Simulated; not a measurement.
# Yb2K2Cl6, r2SCAN: a self-consistent calculation at fixed positions

Program: an electronic-structure code (development build), plane waves with its own PAW datasets. The cell is a known structure type with other elements put in, then strained and with its atoms displaced. It was generated, and needn't be a real material.

## Input

Lengths are in Å, energies in eV and positions fractional. Keys for the starting density, mixing and convergence are left out.

```yaml
crystal:
  lattice:
    - [3.690333, 6.387997, 0.025923]
    - [-3.691833, 6.388864, 0.008708]
    - [0.014767, 0.017151, 6.299096]
  atoms:
    - { symbol: Yb, position: [0.336428, 0.345049, 0.767769] }
    - { symbol: Yb, position: [0.68931, 0.653004, 0.244337] }
    - { symbol: K, position: [0.992261, 0.008477, 0.002514] }
    - { symbol: K, position: [0.010511, 0.996233, 0.48658] }
    - { symbol: Cl, position: [0.152931, 0.674085, 0.252827] }
    - { symbol: Cl, position: [0.313607, 0.83396, 0.783426] }
    - { symbol: Cl, position: [0.156219, 0.152947, 0.284892] }
    - { symbol: Cl, position: [0.842547, 0.331186, 0.758726] }
    - { symbol: Cl, position: [0.696022, 0.166661, 0.279284] }
    - { symbol: Cl, position: [0.857246, 0.855808, 0.773064] }
kpoints:
  mp_grid: { grid: [3, 3, 3], shift: [0.5, 0.5, 0.5] }
magnetization:
  spin_polarized: false
scf:
  occupations: { method: fermi_dirac, width: 0.1374 }
  lower_state_search: standard
hamiltonian:
  pseudopotentials: { kind: paw }
  xc: r2scan
basis:
  ecutwfc: 500
```

## Result

- Free energy: -37209.9859 eV per cell, -3720.9986 eV per atom (its zero depends on the PAW datasets)
- Energy extrapolated to zero smearing: -37209.9708 eV per cell
- Valence electrons: 108
- k-points at the start of the run: 14
- Spin: not polarised

Electrons near each atom are the smooth valence density's integral over a sphere (radii in Å: Yb 1.40, K 1.40, Cl 1.28). The spheres may overlap, only waves up to 11 Å⁻¹ are summed, and the values aren't ionic charges.

| Atom | Electrons |
|---|---|
| Yb 1 | 21.77 |
| Yb 2 | 21.77 |
| K 3 | 8.36 |
| K 4 | 8.39 |
| Cl 5 | 6.25 |
| Cl 6 | 6.26 |
| Cl 7 | 6.31 |
| Cl 8 | 6.24 |
| Cl 9 | 6.29 |
| Cl 10 | 6.31 |

Long-wave Fourier components of the smooth valence density, as its integral over the cell times exp(-iG·r), in electrons:

| h k l | d, Å | Re | Im |
|---|---|---|---|
| 0 1 0 | 6.393 | -1.11 | -0.49 |
| 1 0 0 | 6.391 | 6.21 | 1.33 |
| 1 1 0 | 6.388 | 4.59 | 1.17 |
| 0 0 1 | 6.299 | 3.09 | -0.83 |
| 1 0 1 | 4.502 | 25.5 | -3.96 |
| 1 1 1 | 4.498 | -27.1 | 3.78 |
| 0 1 -1 | 4.490 | -25.6 | 1.57 |
| 0 1 1 | 4.484 | 21.9 | 1.01 |
| 1 1 -1 | 4.473 | 25.3 | -0.82 |
| 1 0 -1 | 4.471 | -28.5 | 2.97 |
| 1 -1 0 | 3.691 | 38.9 | -3.24 |
| 1 2 0 | 3.689 | 39.4 | -2.26 |
| 2 1 0 | 3.689 | 39.6 | -4.42 |
| 0 2 0 | 3.196 | -11.9 | -0.20 |

This state isn't known to be the ground state.
